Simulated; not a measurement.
# Ni2Ga4Nd2, a composed functional: a self-consistent calculation at fixed positions

Program: an electronic-structure code (development build), plane waves with its own PAW datasets. The cell is strained, with displaced atoms. It was generated, and needn't be a real material.

## Input

Lengths are in Å, energies in eV and positions fractional. Keys for the starting density, mixing and convergence are left out.

```yaml
crystal:
  lattice:
    - [4.23328, -0.00268, -0.009214]
    - [2.122254, -8.854427, -0.028931]
    - [0.009084, -0.011447, -4.179648]
  atoms:
    - { symbol: Ni, position: [0.418863, 0.17262, 0.479312] }
    - { symbol: Ni, position: [0.601036, 0.826975, 0.519507] }
    - { symbol: Ga, position: [0.989535, 0.000476, 0.468131] }
    - { symbol: Nd, position: [0.141092, 0.725518, 0.00977] }
    - { symbol: Nd, position: [0.875594, 0.259292, 0.96079] }
    - { symbol: Ga, position: [0.293258, 0.432944, 0.474444] }
    - { symbol: Ga, position: [0.701912, 0.571046, 0.524217] }
    - { symbol: Ga, position: [0.497689, 0.00082, 0.041112] }
kpoints:
  mp_grid: { grid: [5, 2, 4], shift: [0.5, 0.5, 0.0] }
magnetization:
  spin_polarized: false
scf:
  occupations: { method: methfessel_paxton, width: 0.0534 }
  lower_state_search: "off"
hamiltonian:
  pseudopotentials: { kind: paw }
  xc: { exchange: slater, correlation: pbe }
basis:
  ecutwfc: 420
```

## Result

- Free energy: -40327.5813 eV per cell, -5040.9477 eV per atom (its zero depends on the PAW datasets)
- Energy extrapolated to zero smearing: -40327.5813 eV per cell
- Valence electrons: 116
- k-points at the start of the run: 20
- Spin: not polarised

Electrons near each atom are the smooth valence density's integral over a sphere (radii in Å: Ni 1.38, Ga 1.40, Nd 1.40). The spheres may overlap, only waves up to 11 Å⁻¹ are summed, and the values aren't ionic charges.

| Atom | Electrons |
|---|---|
| Ni 1 | 17.71 |
| Ni 2 | 17.67 |
| Ga 3 | 12.17 |
| Nd 4 | 11.47 |
| Nd 5 | 11.48 |
| Ga 6 | 12.20 |
| Ga 7 | 12.24 |
| Ga 8 | 12.16 |

Long-wave Fourier components of the smooth valence density, as its integral over the cell times exp(-iG·r), in electrons:

| h k l | d, Å | Re | Im |
|---|---|---|---|
| 0 1 0 | 8.853 | 15.8 | 0.07 |
| 0 2 0 | 4.426 | -0.81 | -2.36 |
| 0 0 1 | 4.180 | -33.8 | -3.35 |
| 1 1 0 | 4.118 | -17.9 | 2.14 |
| 1 0 0 | 4.116 | -19.7 | 1.43 |
| 0 1 1 | 3.788 | 0.39 | -4.77 |
| 0 1 -1 | 3.772 | 4.68 | 4.49 |
| 1 2 0 | 3.442 | -0.75 | -0.15 |
| 1 -1 0 | 3.438 | 3.26 | 1.90 |
| 0 2 1 | 3.047 | -10.0 | -6.37 |
| 0 2 -1 | 3.031 | -7.87 | 4.45 |
| 0 3 0 | 2.951 | -9.81 | 0.41 |
| 1 1 1 | 2.942 | 22.5 | -0.67 |
| 1 0 1 | 2.937 | 12.4 | -1.08 |

This state isn't known to be the ground state.
